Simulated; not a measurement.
# BaMg2Li2Si2, r2SCAN0: a self-consistent calculation at fixed positions

Program: an electronic-structure code (development build), plane waves with its own PAW datasets. The cell is strained, with displaced atoms. It was generated, and needn't be a real material.

## Input

Lengths are in Å, energies in eV and positions fractional. Keys for the starting density, mixing and convergence are left out.

```yaml
crystal:
  lattice:
    - [2.282616, 3.900036, 0.022765]
    - [-2.440147, 3.990987, -0.140836]
    - [-2.077302, 1.231333, 8.7487]
  atoms:
    - { symbol: Ba, position: [0.010711, 0.913522, 0.990856] }
    - { symbol: Mg, position: [0.935368, 0.272987, 0.592436] }
    - { symbol: Mg, position: [0.119814, 0.715909, 0.400947] }
    - { symbol: Li, position: [0.450119, 0.179435, 0.283137] }
    - { symbol: Li, position: [0.525454, 0.914473, 0.726085] }
    - { symbol: Si, position: [0.733917, 0.465766, 0.258689] }
    - { symbol: Si, position: [0.229315, 0.530228, 0.726266] }
kpoints:
  mp_grid: { grid: [3, 3, 1], shift: [0, 0, 0] }
magnetization:
  spin_polarized: false
scf:
  occupations: { method: fermi_dirac, width: 0.0813 }
hamiltonian:
  pseudopotentials: { kind: paw }
  xc: r2scan0
basis:
  ecutwfc: 500
```

## Result

The hybrid ran on the mesh above. Its free energy and density were then corrected to a 5×5×2 mesh, by adding the change that an r2SCAN run showed between the two meshes.

- Free energy: -11506.5473 eV per cell, -1643.7925 eV per atom (its zero depends on the PAW datasets)
- Valence electrons: 44
- k-points at the start of the run: 5
- Spin: not polarised

Electrons near each atom are the smooth valence density's integral over a sphere (radii in Å: Ba 1.40, Mg 1.40, Li 1.40, Si 1.40). The spheres may overlap, only waves up to 11 Å⁻¹ are summed, and the values aren't ionic charges.

| Atom | Electrons |
|---|---|
| Ba 1 | 7.35 |
| Mg 2 | 8.89 |
| Mg 3 | 8.87 |
| Li 4 | 2.88 |
| Li 5 | 2.78 |
| Si 6 | 3.17 |
| Si 7 | 3.21 |

Long-wave Fourier components of the smooth valence density, as its integral over the cell times exp(-iG·r), in electrons:

| h k l | d, Å | Re | Im |
|---|---|---|---|
| 0 0 1 | 8.832 | -8.73 | 0.14 |
| 0 0 2 | 4.416 | 2.49 | 0.69 |
| 0 1 1 | 4.019 | 11.6 | 4.68 |
| 0 1 0 | 4.014 | 0.11 | 1.66 |
| 1 0 0 | 3.961 | 14.1 | -2.93 |
| 1 1 0 | 3.915 | 7.94 | 2.39 |
| 1 0 -1 | 3.765 | -3.08 | 0.45 |
| 1 1 1 | 3.750 | 6.35 | 0.63 |
| 1 0 1 | 3.479 | -7.51 | 2.81 |
| 1 1 -1 | 3.429 | -7.09 | 4.29 |
| 0 1 2 | 3.383 | -9.61 | 2.20 |
| 0 1 -1 | 3.373 | 0.75 | 1.19 |
| 1 1 2 | 3.122 | -5.16 | 2.48 |
| 1 0 -2 | 3.116 | 4.18 | 0.45 |

This state isn't known to be the ground state.
